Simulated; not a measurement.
# PdTi2, a composed functional: a self-consistent calculation at fixed positions

Program: an electronic-structure code (development build), plane waves with its own PAW datasets. The cell is strained, with displaced atoms. It was generated, and needn't be a real material.

## Input

Lengths are in Å, energies in eV and positions fractional. Keys for the starting density, mixing and convergence are left out.

```yaml
crystal:
  lattice:
    - [0.016969, 3.027874, 0.042291]
    - [3.037813, 0.016969, 0.08952]
    - [1.381754, 1.453619, -4.898356]
  atoms:
    - { symbol: Pd, position: [0.142522, 0.009906, 0.991165] }
    - { symbol: Ti, position: [0.369568, 0.403817, 0.359773] }
    - { symbol: Ti, position: [0.688892, 0.734286, 0.681729] }
kpoints:
  mp_grid: { grid: [6, 6, 4], shift: [0.0, 0.5, 0.5] }
magnetization:
  spin_polarized: false
scf:
  occupations: { method: gaussian, width: 0.0171 }
  lower_state_search: "off"
hamiltonian:
  pseudopotentials: { kind: paw }
  xc: { exchange: r2scan, correlation: pbesol }
basis:
  ecutwfc: 500
```

## Result

- Free energy: -12010.3088 eV per cell, -4003.4363 eV per atom (its zero depends on the PAW datasets)
- Energy extrapolated to zero smearing: -12010.3085 eV per cell
- Valence electrons: 42
- k-points at the start of the run: 72
- Spin: not polarised

Electrons near each atom are the smooth valence density's integral over a sphere (radii in Å: Pd 1.40, Ti 1.40). The spheres may overlap, only waves up to 11 Å⁻¹ are summed, and the values aren't ionic charges.

| Atom | Electrons |
|---|---|
| Pd 1 | 17.61 |
| Ti 2 | 11.05 |
| Ti 3 | 11.29 |

Long-wave Fourier components of the smooth valence density, as its integral over the cell times exp(-iG·r), in electrons:

| h k l | d, Å | Re | Im |
|---|---|---|---|
| 0 0 1 | 4.956 | 4.81 | 2.22 |
| 0 1 0 | 2.950 | 4.92 | 2.37 |
| 1 0 0 | 2.917 | -0.38 | -7.53 |
| 1 0 1 | 2.873 | 1.80 | -6.57 |
| 0 1 1 | 2.855 | 5.81 | 3.36 |
| 0 0 2 | 2.478 | 4.61 | 2.47 |
| 0 1 -1 | 2.303 | 19.7 | -4.43 |
| 1 0 -1 | 2.263 | 16.2 | -7.72 |
| 1 0 2 | 2.202 | 15.6 | -10.6 |
| 0 1 2 | 2.172 | 16.4 | -6.34 |
| 1 1 1 | 2.154 | 12.7 | -13.5 |
| 1 -1 0 | 2.132 | 15.4 | -3.42 |
| 1 1 0 | 2.021 | 0.75 | -3.60 |
| 1 -1 1 | 1.974 | -0.06 | -5.70 |

This state isn't known to be the ground state.
